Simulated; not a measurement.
# Cr2Tb2O8, r2SCAN: a self-consistent calculation at fixed positions

Program: an electronic-structure code (development build), plane waves with its own PAW datasets. The cell is a known structure type with other elements put in, at an estimated volume. It was generated, and needn't be a real material.

## Input

Lengths are in Å, energies in eV and positions fractional. Keys for the starting density, mixing and convergence are left out.

```yaml
crystal:
  lattice:
    - [0.0, 4.980569, 0.0]
    - [4.980569, 0.0, 0.0]
    - [2.490284, 2.490284, -5.609401]
  atoms:
    - { symbol: Cr, position: [0.375, 0.125, 0.75] }
    - { symbol: Cr, position: [0.625, 0.875, 0.25] }
    - { symbol: Tb, position: [0.875, 0.625, 0.75] }
    - { symbol: Tb, position: [0.125, 0.375, 0.25] }
    - { symbol: O, position: [0.2091, 0.3437, 0.5966] }
    - { symbol: O, position: [0.8437, 0.1943, 0.0966] }
    - { symbol: O, position: [0.6943, 0.0597, 0.5966] }
    - { symbol: O, position: [0.5597, 0.7091, 0.0966] }
    - { symbol: O, position: [0.7909, 0.6563, 0.4034] }
    - { symbol: O, position: [0.1563, 0.8057, 0.9034] }
    - { symbol: O, position: [0.3057, 0.9403, 0.4034] }
    - { symbol: O, position: [0.4403, 0.2909, 0.9034] }
kpoints:
  mp_grid: { grid: [4, 4, 3], shift: [0.0, 0.0, 0.5] }
magnetization:
  spin_polarized: false
scf:
  occupations: { method: fermi_dirac, width: 0.0141 }
  lower_state_search: standard
hamiltonian:
  pseudopotentials: { kind: paw }
  xc: r2scan
basis:
  ecutwfc: 500
```

## Result

- Free energy: -31227.6078 eV per cell, -2602.3006 eV per atom (its zero depends on the PAW datasets)
- Energy extrapolated to zero smearing: -31227.6005 eV per cell
- Valence electrons: 114
- k-points at the start of the run: 26
- Spin: not polarised

Electrons near each atom are the smooth valence density's integral over a sphere (radii in Å: Cr 1.40, Tb 1.40, O 0.95). The spheres may overlap, only waves up to 11 Å⁻¹ are summed, and the values aren't ionic charges.

| Atom | Electrons |
|---|---|
| Cr 1 | 16.92 |
| Cr 2 | 16.92 |
| Tb 3 | 16.79 |
| Tb 4 | 16.79 |
| O 5 | 5.82 |
| O 6 | 5.82 |
| O 7 | 5.82 |
| O 8 | 5.82 |
| O 9 | 5.82 |
| O 10 | 5.82 |
| O 11 | 5.82 |
| O 12 | 5.82 |

Long-wave Fourier components of the smooth valence density, as its integral over the cell times exp(-iG·r), in electrons:

| h k l | d, Å | Re | Im |
|---|---|---|---|
| 0 0 1 | 5.609 | -0.02 | 0.00 |
| 0 1 1 | 4.552 | 0.12 | 0.00 |
| 1 0 1 | 4.552 | 0.11 | 0.00 |
| 0 1 0 | 4.552 | 0.12 | 0.00 |
| 1 0 0 | 4.552 | -0.11 | 0.00 |
| 0 1 2 | 2.990 | -4.92 | 0.00 |
| 1 0 2 | 2.990 | 4.99 | 0.00 |
| 0 1 -1 | 2.990 | -4.92 | 0.00 |
| 1 0 -1 | 2.990 | -4.99 | 0.00 |
| 1 1 2 | 2.983 | 41.9 | 0.00 |
| 1 1 0 | 2.983 | -41.9 | 0.00 |
| 1 -1 1 | 2.983 | 41.9 | 0.00 |
| 1 -1 -1 | 2.983 | -41.9 | 0.00 |
| 0 0 2 | 2.805 | -27.5 | 0.00 |

This state isn't known to be the ground state.
